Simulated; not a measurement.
# TbPd3, PBE: a self-consistent calculation at fixed positions

Program: an electronic-structure code (development build), plane waves with its own PAW datasets. The cell is a known structure type with other elements put in, at an estimated volume. It was generated, and needn't be a real material.

## Input

Lengths are in Å, energies in eV and positions fractional. Keys for the starting density, mixing and convergence are left out.

```yaml
crystal:
  lattice:
    - [4.04593, 0.0, 0.0]
    - [0.0, 4.04593, 0.0]
    - [0.0, 0.0, 4.04593]
  atoms:
    - { symbol: Tb, position: [0.0, 0.0, 0.0] }
    - { symbol: Pd, position: [0.0, 0.5, 0.5] }
    - { symbol: Pd, position: [0.5, 0.0, 0.5] }
    - { symbol: Pd, position: [0.5, 0.5, 0.0] }
kpoints:
  mp_grid: { grid: [5, 5, 5], shift: [0.5, 0.5, 0.5] }
magnetization:
  spin_polarized: false
scf:
  occupations: { method: fermi_dirac }
  lower_state_search: "off"
hamiltonian:
  pseudopotentials: { kind: paw }
  xc: pbe
basis:
  ecutwfc: 420
```

## Result

- Free energy: -30859.9985 eV per cell, -7714.9996 eV per atom (its zero depends on the PAW datasets)
- Energy extrapolated to zero smearing: -30859.5623 eV per cell
- Valence electrons: 73
- k-points at the start of the run: 10
- Spin: not polarised

Electrons near each atom are the smooth valence density's integral over a sphere (radii in Å: Tb 1.40, Pd 1.40). The spheres may overlap, only waves up to 11 Å⁻¹ are summed, and the values aren't ionic charges.

| Atom | Electrons |
|---|---|
| Tb 1 | 17.14 |
| Pd 2 | 17.40 |
| Pd 3 | 17.40 |
| Pd 4 | 17.40 |

Long-wave Fourier components of the smooth valence density, as its integral over the cell times exp(-iG·r), in electrons:

| h k l | d, Å | Re | Im |
|---|---|---|---|
| 0 0 1 | 4.046 | 0.02 | 0.00 |
| 0 1 0 | 4.046 | 0.02 | 0.00 |
| 1 0 0 | 4.046 | 0.02 | 0.00 |
| 1 1 1 | 2.336 | 36.6 | 0.00 |
| 1 1 -1 | 2.336 | 36.6 | 0.00 |
| 1 -1 1 | 2.336 | 36.6 | 0.00 |
| 1 -1 -1 | 2.336 | 36.6 | 0.00 |
| 0 0 2 | 2.023 | 30.4 | 0.00 |
| 0 2 0 | 2.023 | 30.4 | 0.00 |
| 2 0 0 | 2.023 | 30.4 | 0.00 |
| 0 1 2 | 1.809 | 0.33 | 0.00 |
| 0 1 -2 | 1.809 | 0.33 | 0.00 |
| 0 2 1 | 1.809 | 0.33 | 0.00 |
| 0 2 -1 | 1.809 | 0.33 | 0.00 |

This state isn't known to be the ground state.
